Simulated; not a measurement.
# W4N8, r2SCAN: a self-consistent calculation at fixed positions

Program: an electronic-structure code (development build), plane waves with its own PAW datasets. The cell is a known structure type with other elements put in, at an estimated volume. It was generated, and needn't be a real material.

## Input

Lengths are in Å, energies in eV and positions fractional. Keys for the starting density, mixing and convergence are left out.

```yaml
crystal:
  lattice:
    - [3.67815878, 0.0, 0.0]
    - [0.0, 6.50023881, 0.0]
    - [-1.83820661, 0.0, 4.67134481]
  atoms:
    - { symbol: W, position: [0.3549, 0.34041, 0.19965] }
    - { symbol: W, position: [0.6451, 0.84041, 0.30035] }
    - { symbol: W, position: [0.6451, 0.65959, 0.80035] }
    - { symbol: W, position: [0.3549, 0.15959, 0.69965] }
    - { symbol: "N", position: [0.194, 0.038, 0.0311] }
    - { symbol: "N", position: [0.806, 0.538, 0.4689] }
    - { symbol: "N", position: [0.806, 0.962, 0.9689] }
    - { symbol: "N", position: [0.194, 0.462, 0.5311] }
    - { symbol: "N", position: [0.259, 0.6381, 0.024] }
    - { symbol: "N", position: [0.741, 0.1381, 0.476] }
    - { symbol: "N", position: [0.741, 0.3619, 0.976] }
    - { symbol: "N", position: [0.259, 0.8619, 0.524] }
kpoints:
  mp_grid: { grid: [5, 3, 4], shift: [0.5, 0.5, 0.0] }
magnetization:
  spin_polarized: false
scf:
  occupations: { method: fermi_dirac }
  lower_state_search: "off"
hamiltonian:
  pseudopotentials: { kind: paw }
  xc: r2scan
basis:
  ecutwfc: 500
```

## Result

- Free energy: -44668.9739 eV per cell, -3722.4145 eV per atom (its zero depends on the PAW datasets)
- Energy extrapolated to zero smearing: -44668.8788 eV per cell
- Valence electrons: 96
- k-points at the start of the run: 22
- Spin: not polarised

Electrons near each atom are the smooth valence density's integral over a sphere (radii in Å: W 1.40, N 1.02). The spheres may overlap, only waves up to 11 Å⁻¹ are summed, and the values aren't ionic charges.

| Atom | Electrons |
|---|---|
| W 1 | 12.98 |
| W 2 | 12.98 |
| W 3 | 12.98 |
| W 4 | 12.98 |
| N 5 | 5.27 |
| N 6 | 5.27 |
| N 7 | 5.27 |
| N 8 | 5.27 |
| N 9 | 5.11 |
| N 10 | 5.11 |
| N 11 | 5.11 |
| N 12 | 5.11 |

Long-wave Fourier components of the smooth valence density, as the integral over the cell of the density times exp(-iG·r), in electrons:

| h k l | d, Å | Re | Im |
|---|---|---|---|
| 0 1 1 | 3.793 | -1.38 | 0.00 |
| 0 1 -1 | 3.793 | -1.38 | 0.00 |
| 1 0 0 | 3.423 | -16.3 | 0.00 |
| 0 2 0 | 3.250 | -3.17 | 0.00 |
| 1 1 0 | 3.029 | -12.1 | 0.00 |
| 1 -1 0 | 3.029 | 12.1 | 0.00 |
| 1 1 -1 | 3.028 | -2.97 | 0.00 |
| 1 -1 -1 | 3.028 | -2.97 | 0.00 |
| 0 2 1 | 2.668 | 18.8 | 0.00 |
| 0 2 -1 | 2.668 | -18.8 | 0.00 |
| 1 0 -2 | 2.377 | 30.0 | 0.00 |
| 1 2 0 | 2.357 | 8.40 | 0.00 |
| 1 -2 0 | 2.357 | 8.40 | 0.00 |
| 1 2 -1 | 2.357 | 1.03 | 0.00 |

This state isn't known to be the ground state.
